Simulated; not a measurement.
# GaV4Sb8, PBEsol: a self-consistent calculation at fixed positions

Program: an electronic-structure code (development build), plane waves with its own PAW datasets. The cell is a known structure type with other elements put in, at an estimated volume. It was generated, and needn't be a real material.

## Input

Lengths are in Å, energies in eV and positions fractional. Keys for the starting density, mixing and convergence are left out.

```yaml
crystal:
  lattice:
    - [0.0, 5.24645, 5.24645]
    - [5.24645, 0.0, 5.24645]
    - [5.24645, 5.24645, 0.0]
  atoms:
    - { symbol: Ga, position: [0.0, 0.0, 0.0] }
    - { symbol: V, position: [0.6034, 0.6034, 0.6034] }
    - { symbol: V, position: [0.1898, 0.6034, 0.6034] }
    - { symbol: V, position: [0.6034, 0.6034, 0.1898] }
    - { symbol: V, position: [0.6034, 0.1898, 0.6034] }
    - { symbol: Sb, position: [0.3678, 0.3678, 0.3678] }
    - { symbol: Sb, position: [0.8966, 0.3678, 0.3678] }
    - { symbol: Sb, position: [0.3678, 0.3678, 0.8966] }
    - { symbol: Sb, position: [0.3678, 0.8966, 0.3678] }
    - { symbol: Sb, position: [0.8637, 0.8637, 0.8637] }
    - { symbol: Sb, position: [0.4089, 0.8637, 0.8637] }
    - { symbol: Sb, position: [0.8637, 0.8637, 0.4089] }
    - { symbol: Sb, position: [0.8637, 0.4089, 0.8637] }
kpoints:
  mp_grid: { grid: [3, 3, 3], shift: [0.0, 0.0, 0.0] }
magnetization:
  spin_polarized: false
scf:
  occupations: { method: fermi_dirac }
  lower_state_search: "off"
hamiltonian:
  pseudopotentials: { kind: paw }
  xc: pbesol
basis:
  ecutwfc: 420
```

## Result

- Free energy: -66545.5938 eV per cell, -5118.8918 eV per atom (its zero depends on the PAW datasets)
- Energy extrapolated to zero smearing: -66545.3304 eV per cell
- Valence electrons: 185
- k-points at the start of the run: 4
- Spin: not polarised

Electrons near each atom are the smooth valence density's integral over a sphere (radii in Å: Ga 1.40, V 1.40, Sb 1.40). The spheres may overlap, only waves up to 11 Å⁻¹ are summed, and the values aren't ionic charges.

| Atom | Electrons |
|---|---|
| Ga 1 | 12.44 |
| V 2 | 12.45 |
| V 3 | 12.45 |
| V 4 | 12.45 |
| V 5 | 12.45 |
| Sb 6 | 13.32 |
| Sb 7 | 13.32 |
| Sb 8 | 13.32 |
| Sb 9 | 13.32 |
| Sb 10 | 13.24 |
| Sb 11 | 13.24 |
| Sb 12 | 13.24 |
| Sb 13 | 13.24 |

Long-wave Fourier components of the smooth valence density, as its integral over the cell times exp(-iG·r), in electrons:

| h k l | d, Å | Re | Im |
|---|---|---|---|
| 0 0 1 | 6.058 | -12.9 | 11.6 |
| 0 1 0 | 6.058 | -12.9 | 11.6 |
| 1 0 0 | 6.058 | -12.9 | 11.6 |
| 1 1 1 | 6.058 | -12.9 | -11.6 |
| 0 1 1 | 5.246 | 11.8 | 0.00 |
| 1 0 1 | 5.246 | 11.8 | 0.00 |
| 1 1 0 | 5.246 | 11.8 | 0.00 |
| 0 1 -1 | 3.710 | 13.9 | 0.00 |
| 1 0 -1 | 3.710 | 13.9 | 0.00 |
| 1 1 2 | 3.710 | 13.9 | 0.00 |
| 1 2 1 | 3.710 | 13.9 | 0.00 |
| 1 -1 0 | 3.710 | 13.9 | 0.00 |
| 2 1 1 | 3.710 | 13.9 | 0.00 |
| 0 1 2 | 3.164 | 17.5 | 11.0 |

This state isn't known to be the ground state.
